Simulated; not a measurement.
# O8Na8Cu8Ru, r2SCAN: a self-consistent calculation at fixed positions

Program: an electronic-structure code (development build), plane waves with its own PAW datasets. The cell is a crystal's, with a point defect. It was generated, and needn't be a real material.

## Input

Lengths are in Å, energies in eV and positions fractional. Keys for the starting density, mixing and convergence are left out.

```yaml
crystal:
  lattice:
    - [-0.155787, 0.079064, 9.53873]
    - [4.449613, -4.491831, 2.273184]
    - [4.504922, 4.469246, -2.421108]
  atoms:
    - { symbol: O, position: [0.001582, 0.286937, 0.291565] }
    - { symbol: O, position: [0.499177, 0.293072, 0.2912] }
    - { symbol: O, position: [0.148938, 0.707936, 0.288893] }
    - { symbol: O, position: [0.644067, 0.712419, 0.288084] }
    - { symbol: O, position: [0.006127, 0.706365, 0.705335] }
    - { symbol: O, position: [0.504947, 0.706352, 0.714828] }
    - { symbol: O, position: [0.352065, 0.293035, 0.699428] }
    - { symbol: O, position: [0.856261, 0.285817, 0.712534] }
    - { symbol: Na, position: [0.096188, 0.327055, 0.679697] }
    - { symbol: Na, position: [0.585174, 0.331287, 0.678322] }
    - { symbol: Na, position: [0.252876, 0.32306, 0.324986] }
    - { symbol: Na, position: [0.747048, 0.336183, 0.328194] }
    - { symbol: Na, position: [0.419909, 0.66908, 0.324835] }
    - { symbol: Na, position: [0.910893, 0.674248, 0.325453] }
    - { symbol: Na, position: [0.251809, 0.674492, 0.666259] }
    - { symbol: Na, position: [0.756033, 0.671169, 0.679668] }
    - { symbol: Cu, position: [0.076538, 0.992061, 0.295404] }
    - { symbol: Cu, position: [0.57946, 0.994631, 0.298215] }
    - { symbol: Cu, position: [0.073272, 0.696205, 0.998919] }
    - { symbol: Cu, position: [0.576139, 0.699572, 0.000904] }
    - { symbol: Cu, position: [0.425115, 0.996087, 0.699252] }
    - { symbol: Cu, position: [0.925924, 0.003727, 0.706645] }
    - { symbol: Cu, position: [0.427098, 0.288696, 0.998194] }
    - { symbol: Cu, position: [0.919629, 0.297651, 0.003545] }
    - { symbol: Ru, position: [0.248709, 0.116571, 0.998206] }
kpoints:
  mp_grid: { grid: [2, 3, 3], shift: [0.0, 0.5, 0.0] }
magnetization:
  spin_polarized: false
scf:
  occupations: { method: fermi_dirac }
  lower_state_search: "off"
hamiltonian:
  pseudopotentials: { kind: paw }
  xc: r2scan
basis:
  ecutwfc: 500
```

## Result

- Free energy: -75397.3463 eV per cell, -3015.8939 eV per atom (its zero depends on the PAW datasets)
- Energy extrapolated to zero smearing: -75397.1486 eV per cell
- Valence electrons: 288
- k-points at the start of the run: 10
- Spin: not polarised

Electrons near each atom are the smooth valence density's integral over a sphere (radii in Å: O 0.95, Na 1.40, Cu 1.40, Ru 1.40). The spheres may overlap, only waves up to 11 Å⁻¹ are summed, and the values aren't ionic charges.

| Atom | Electrons |
|---|---|
| O 1 | 5.67 |
| O 2 | 5.66 |
| O 3 | 5.70 |
| O 4 | 5.72 |
| O 5 | 5.67 |
| O 6 | 5.70 |
| O 7 | 5.66 |
| O 8 | 5.69 |
| Na 9 | 8.54 |
| Na 10 | 8.38 |
| Na 11 | 8.54 |
| Na 12 | 8.36 |
| Na 13 | 8.38 |
| Na 14 | 8.36 |
| Na 15 | 8.37 |
| Na 16 | 8.35 |
| Cu 17 | 19.06 |
| Cu 18 | 19.07 |
| Cu 19 | 19.01 |
| Cu 20 | 19.19 |
| Cu 21 | 18.96 |
| Cu 22 | 19.06 |
| Cu 23 | 19.14 |
| Cu 24 | 19.09 |
| Ru 25 | 14.92 |

Long-wave Fourier components of the smooth valence density, as the integral over the cell of the density times exp(-iG·r), in electrons:

| h k l | d, Å | Re | Im |
|---|---|---|---|
| 1 0 0 | 8.483 | -0.54 | -14.3 |
| 0 1 0 | 6.361 | 17.8 | -8.46 |
| 0 0 1 | 6.332 | 23.0 | 0.04 |
| 1 0 -1 | 6.196 | 0.05 | -12.5 |
| 1 1 0 | 6.033 | -9.73 | -10.9 |
| 1 1 -1 | 5.040 | -9.13 | -10.5 |
| 0 1 -1 | 4.500 | -15.2 | -9.40 |
| 1 -1 0 | 4.484 | 8.86 | -10.2 |
| 0 1 1 | 4.475 | -12.1 | -9.36 |
| 1 0 1 | 4.401 | 1.86 | -10.3 |
| 2 0 -1 | 4.266 | 65.8 | -0.36 |
| 2 0 0 | 4.242 | 62.6 | -1.15 |
| 2 1 -1 | 4.184 | 69.9 | 10.2 |
| 2 1 0 | 4.151 | 68.9 | 10.6 |

This state isn't known to be the ground state.
